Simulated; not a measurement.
# K2H2F4, a composed functional: a self-consistent calculation at fixed positions

Program: an electronic-structure code (development build), plane waves with its own PAW datasets. The cell is strained, with displaced atoms. It was generated, and needn't be a real material.

## Input

Lengths are in Å, energies in eV and positions fractional. Keys for the starting density, mixing and convergence are left out.

```yaml
crystal:
  lattice:
    - [-2.782884, 2.735692, 3.341162]
    - [2.773208, -2.761333, 3.354454]
    - [2.870334, 2.848783, -3.36251]
  atoms:
    - { symbol: K, position: [0.007273, 0.004287, 0.005269] }
    - { symbol: K, position: [0.504088, 0.504677, 0.999007] }
    - { symbol: H, position: [0.503925, 0.998196, 0.50494] }
    - { symbol: H, position: [0.000853, 0.503647, 0.499375] }
    - { symbol: F, position: [0.639772, 0.136359, 0.779622] }
    - { symbol: F, position: [0.139811, 0.36162, 0.497097] }
    - { symbol: F, position: [0.362704, 0.863887, 0.223944] }
    - { symbol: F, position: [0.861327, 0.632105, 0.508977] }
kpoints:
  mp_grid: { grid: [4, 4, 5], shift: [0.0, 0.5, 0.0] }
magnetization:
  spin_polarized: false
scf:
  occupations: { method: fermi_dirac }
  lower_state_search: "off"
hamiltonian:
  pseudopotentials: { kind: paw }
  xc: { exchange: rpw86, correlation: vwn5 }
basis:
  ecutwfc: 420
```

## Result

- Free energy: -6487.3458 eV per cell, -810.9182 eV per atom (its zero depends on the PAW datasets)
- Energy extrapolated to zero smearing: -6487.3458 eV per cell
- Valence electrons: 48
- k-points at the start of the run: 40
- Spin: not polarised

Electrons near each atom are the smooth valence density's integral over a sphere (radii in Å: K 1.40, H 0.66, F 0.96). The spheres may overlap, only waves up to 11 Å⁻¹ are summed, and the values aren't ionic charges.

| Atom | Electrons |
|---|---|
| K 1 | 8.26 |
| K 2 | 8.20 |
| H 3 | 0.97 |
| H 4 | 1.14 |
| F 5 | 6.86 |
| F 6 | 6.87 |
| F 7 | 6.85 |
| F 8 | 6.88 |

Long-wave Fourier components of the smooth valence density, as the integral over the cell of the density times exp(-iG·r), in electrons:

| h k l | d, Å | Re | Im |
|---|---|---|---|
| 1 0 -1 | 4.320 | 0.37 | 0.04 |
| 0 1 0 | 4.309 | -0.06 | -0.14 |
| 0 1 -1 | 4.304 | 0.76 | 0.50 |
| 1 0 0 | 4.272 | -0.04 | -0.09 |
| 0 0 1 | 4.031 | 1.11 | 0.05 |
| 1 -1 0 | 3.908 | 0.78 | -0.03 |
| 1 1 -1 | 3.348 | 35.7 | -0.14 |
| 1 -1 -1 | 2.821 | 6.74 | 0.06 |
| 1 -1 1 | 2.791 | 7.14 | -0.13 |
| 1 1 -2 | 2.585 | -0.07 | -0.85 |
| 1 1 0 | 2.566 | -0.56 | -0.72 |
| 0 2 -1 | 2.547 | -1.20 | -0.43 |
| 2 0 -1 | 2.538 | 0.01 | -0.43 |
| 1 0 -2 | 2.388 | 13.9 | 0.52 |

This state isn't known to be the ground state.
